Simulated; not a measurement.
# S2TeCo2, PBE: a self-consistent calculation at fixed positions

Program: an electronic-structure code (development build), plane waves with its own PAW datasets. The cell is a known structure type with other elements put in, then strained and with its atoms displaced. It was generated, and needn't be a real material.

## Input

Lengths are in Å, energies in eV and positions fractional. Keys for the starting density, mixing and convergence are left out.

```yaml
crystal:
  lattice:
    - [0.034368, 3.853173, -0.013695]
    - [3.835979, 0.034368, -0.011831]
    - [1.955661, 1.967485, -6.621192]
  atoms:
    - { symbol: S, position: [0.312903, 0.33572, 0.289107] }
    - { symbol: S, position: [0.669517, 0.642579, 0.656623] }
    - { symbol: Te, position: [0.08059, 0.054917, 0.030056] }
    - { symbol: Co, position: [0.714751, 0.176657, 0.534805] }
    - { symbol: Co, position: [0.269276, 0.782091, 0.527118] }
kpoints:
  mp_grid: { grid: [5, 5, 3], shift: [0.5, 0.0, 0.0] }
magnetization:
  spin_polarized: false
scf:
  occupations: { method: fermi_dirac, width: 0.0526 }
  lower_state_search: "off"
hamiltonian:
  pseudopotentials: { kind: paw }
  xc: pbe
basis:
  ecutwfc: 420
```

## Result

- Free energy: -19035.1768 eV per cell, -3807.0354 eV per atom (its zero depends on the PAW datasets)
- Energy extrapolated to zero smearing: -19035.1543 eV per cell
- Valence electrons: 62
- k-points at the start of the run: 38
- Spin: not polarised

Electrons near each atom are the smooth valence density's integral over a sphere (radii in Å: S 1.32, Te 1.40, Co 1.39). The spheres may overlap, only waves up to 11 Å⁻¹ are summed, and the values aren't ionic charges.

| Atom | Electrons |
|---|---|
| S 1 | 5.20 |
| S 2 | 6.00 |
| Te 3 | 13.86 |
| Co 4 | 17.17 |
| Co 5 | 17.14 |

Long-wave Fourier components of the smooth valence density, as its integral over the cell times exp(-iG·r), in electrons:

| h k l | d, Å | Re | Im |
|---|---|---|---|
| 0 0 1 | 6.608 | -21.2 | 2.80 |
| 1 0 1 | 3.706 | 8.13 | -8.61 |
| 1 0 0 | 3.692 | 1.83 | -5.64 |
| 0 1 1 | 3.689 | -2.42 | -5.86 |
| 0 1 0 | 3.678 | 15.3 | -2.74 |
| 0 0 2 | 3.304 | 29.9 | -15.1 |
| 1 0 2 | 2.910 | 7.17 | -4.23 |
| 0 1 2 | 2.901 | 17.9 | -5.89 |
| 1 0 -1 | 2.890 | 17.9 | -2.19 |
| 0 1 -1 | 2.884 | 5.30 | -4.65 |
| 1 1 1 | 2.743 | -12.8 | -5.83 |
| 1 -1 0 | 2.694 | -10.9 | 0.50 |
| 1 1 2 | 2.542 | 21.7 | -12.3 |
| 1 1 0 | 2.525 | 23.0 | -2.68 |

This state isn't known to be the ground state.
